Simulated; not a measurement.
# Al12W4, r2SCAN: a self-consistent calculation at fixed positions

Program: an electronic-structure code (development build), plane waves with its own PAW datasets. The cell is a known structure type with other elements put in, then strained and with its atoms displaced. It was generated, and needn't be a real material.

## Input

Lengths are in Å, energies in eV and positions fractional. Keys for the starting density, mixing and convergence are left out.

```yaml
crystal:
  lattice:
    - [-0.056596, 3.540833, 0.010631]
    - [8.088251, -1.899514, 0.052733]
    - [1.639182, -0.051459, -8.019699]
  atoms:
    - { symbol: Al, position: [0.022916, 0.000494, 0.854437] }
    - { symbol: Al, position: [0.875449, 0.747959, 0.632458] }
    - { symbol: Al, position: [0.50342, 0.998119, 0.087415] }
    - { symbol: Al, position: [0.730259, 0.500171, 0.951099] }
    - { symbol: W, position: [0.976386, 0.991998, 0.346589] }
    - { symbol: Al, position: [0.286138, 0.510213, 0.700505] }
    - { symbol: Al, position: [0.107482, 0.241008, 0.515934] }
    - { symbol: W, position: [0.378144, 0.740771, 0.891865] }
    - { symbol: Al, position: [0.247953, 0.501657, 0.204351] }
    - { symbol: Al, position: [0.601559, 0.245588, 0.735795] }
    - { symbol: Al, position: [0.460112, 0.99182, 0.606087] }
    - { symbol: W, position: [0.750113, 0.49009, 0.450305] }
    - { symbol: Al, position: [0.660437, 0.249119, 0.280396] }
    - { symbol: Al, position: [0.354161, 0.749434, 0.402955] }
    - { symbol: W, position: [0.131568, 0.254814, 0.008227] }
    - { symbol: Al, position: [0.883673, 0.749764, 0.143582] }
kpoints:
  mp_grid: { grid: [5, 3, 3], shift: [0.0, 0.5, 0.5] }
magnetization:
  spin_polarized: false
scf:
  occupations: { method: methfessel_paxton, width: 0.2486 }
  lower_state_search: "off"
hamiltonian:
  pseudopotentials: { kind: paw }
  xc: r2scan
basis:
  ecutwfc: 500
```

## Result

- Free energy: -48075.0475 eV per cell, -3004.6905 eV per atom (its zero depends on the PAW datasets)
- Energy extrapolated to zero smearing: -48075.0504 eV per cell
- Valence electrons: 92
- k-points at the start of the run: 23
- Spin: not polarised

Electrons near each atom are the smooth valence density's integral over a sphere (radii in Å: Al 1.40, W 1.40). The spheres may overlap, only waves up to 11 Å⁻¹ are summed, and the values aren't ionic charges.

| Atom | Electrons |
|---|---|
| Al 1 | 2.56 |
| Al 2 | 2.64 |
| Al 3 | 2.55 |
| Al 4 | 2.61 |
| W 5 | 12.64 |
| Al 6 | 2.58 |
| Al 7 | 2.67 |
| W 8 | 12.66 |
| Al 9 | 2.56 |
| Al 10 | 2.55 |
| Al 11 | 2.59 |
| W 12 | 12.70 |
| Al 13 | 2.60 |
| Al 14 | 2.61 |
| W 15 | 12.55 |
| Al 16 | 2.52 |

Long-wave Fourier components of the smooth valence density, as its integral over the cell times exp(-iG·r), in electrons:

| h k l | d, Å | Re | Im |
|---|---|---|---|
| 0 0 1 | 8.031 | 1.92 | -5.40 |
| 0 1 0 | 7.906 | -0.90 | 0.11 |
| 0 1 1 | 6.271 | -3.48 | -6.78 |
| 0 1 -1 | 5.158 | 9.14 | 3.56 |
| 0 0 2 | 4.016 | 14.5 | 20.1 |
| 0 2 0 | 3.953 | -0.05 | 1.37 |
| 0 1 2 | 3.897 | -18.7 | -4.56 |
| 0 2 1 | 3.853 | -24.5 | -15.9 |
| 1 -1 0 | 3.476 | 7.70 | 4.12 |
| 1 0 0 | 3.432 | 7.10 | -2.32 |
| 0 1 -2 | 3.330 | -0.79 | -8.63 |
| 0 2 -1 | 3.303 | -25.8 | 11.0 |
| 1 -1 -1 | 3.248 | 2.73 | 25.2 |
| 1 0 1 | 3.197 | 3.10 | -27.1 |

This state isn't known to be the ground state.
